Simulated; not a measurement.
# V4Eu, a composed functional: a self-consistent calculation at fixed positions

Program: an electronic-structure code (development build), plane waves with its own PAW datasets. The cell is a known structure type with other elements put in, then strained and with its atoms displaced. It was generated, and needn't be a real material.

## Input

Lengths are in Å, energies in eV and positions fractional. Keys for the starting density, mixing and convergence are left out.

```yaml
crystal:
  lattice:
    - [-0.024618, 4.271559, 0.022048]
    - [4.226013, -0.024618, 0.032048]
    - [2.061578, 2.096557, -5.156793]
  atoms:
    - { symbol: V, position: [0.374036, 0.381825, 0.237149] }
    - { symbol: V, position: [0.622435, 0.616822, 0.759354] }
    - { symbol: V, position: [0.752685, 0.245265, 0.490162] }
    - { symbol: V, position: [0.24979, 0.762153, 0.498218] }
    - { symbol: Eu, position: [0.016026, 0.005065, 0.994966] }
kpoints:
  mp_grid: { grid: [5, 5, 4], shift: [0.0, 0.5, 0.5] }
magnetization:
  spin_polarized: false
scf:
  occupations: { method: fermi_dirac }
  lower_state_search: "off"
hamiltonian:
  pseudopotentials: { kind: paw }
  xc:
    exchange: { pbe: { weight: 1.0, kappa: 1.112, mu: 0.2207 } }
    correlation: pbesol
basis:
  ecutwfc: 420
```

## Result

- Free energy: -20453.3844 eV per cell, -4090.6769 eV per atom (its zero depends on the PAW datasets)
- Energy extrapolated to zero smearing: -20452.8916 eV per cell
- Valence electrons: 69
- k-points at the start of the run: 50
- Spin: not polarised

Electrons near each atom are the smooth valence density's integral over a sphere (radii in Å: V 1.40, Eu 1.40). The spheres may overlap, only waves up to 11 Å⁻¹ are summed, and the values aren't ionic charges.

| Atom | Electrons |
|---|---|
| V 1 | 12.39 |
| V 2 | 12.35 |
| V 3 | 12.26 |
| V 4 | 12.26 |
| Eu 5 | 14.77 |

Long-wave Fourier components of the smooth valence density, as its integral over the cell times exp(-iG·r), in electrons:

| h k l | d, Å | Re | Im |
|---|---|---|---|
| 0 0 1 | 5.183 | -6.92 | -0.36 |
| 1 0 0 | 3.964 | -2.07 | -1.37 |
| 1 0 1 | 3.935 | -2.70 | -1.14 |
| 0 1 0 | 3.934 | -1.71 | -0.47 |
| 0 1 1 | 3.892 | -3.99 | -0.24 |
| 1 -1 0 | 3.022 | 9.69 | -0.81 |
| 1 1 1 | 2.986 | 9.58 | -0.61 |
| 1 0 -1 | 2.700 | 18.1 | -1.12 |
| 0 1 -1 | 2.695 | 17.8 | -0.59 |
| 1 0 2 | 2.673 | 17.2 | -0.05 |
| 0 1 2 | 2.655 | 19.8 | 0.61 |
| 1 -1 1 | 2.614 | 24.8 | 0.49 |
| 1 1 0 | 2.608 | 23.8 | -1.55 |
| 1 -1 -1 | 2.607 | 23.4 | -1.14 |

This state isn't known to be the ground state.
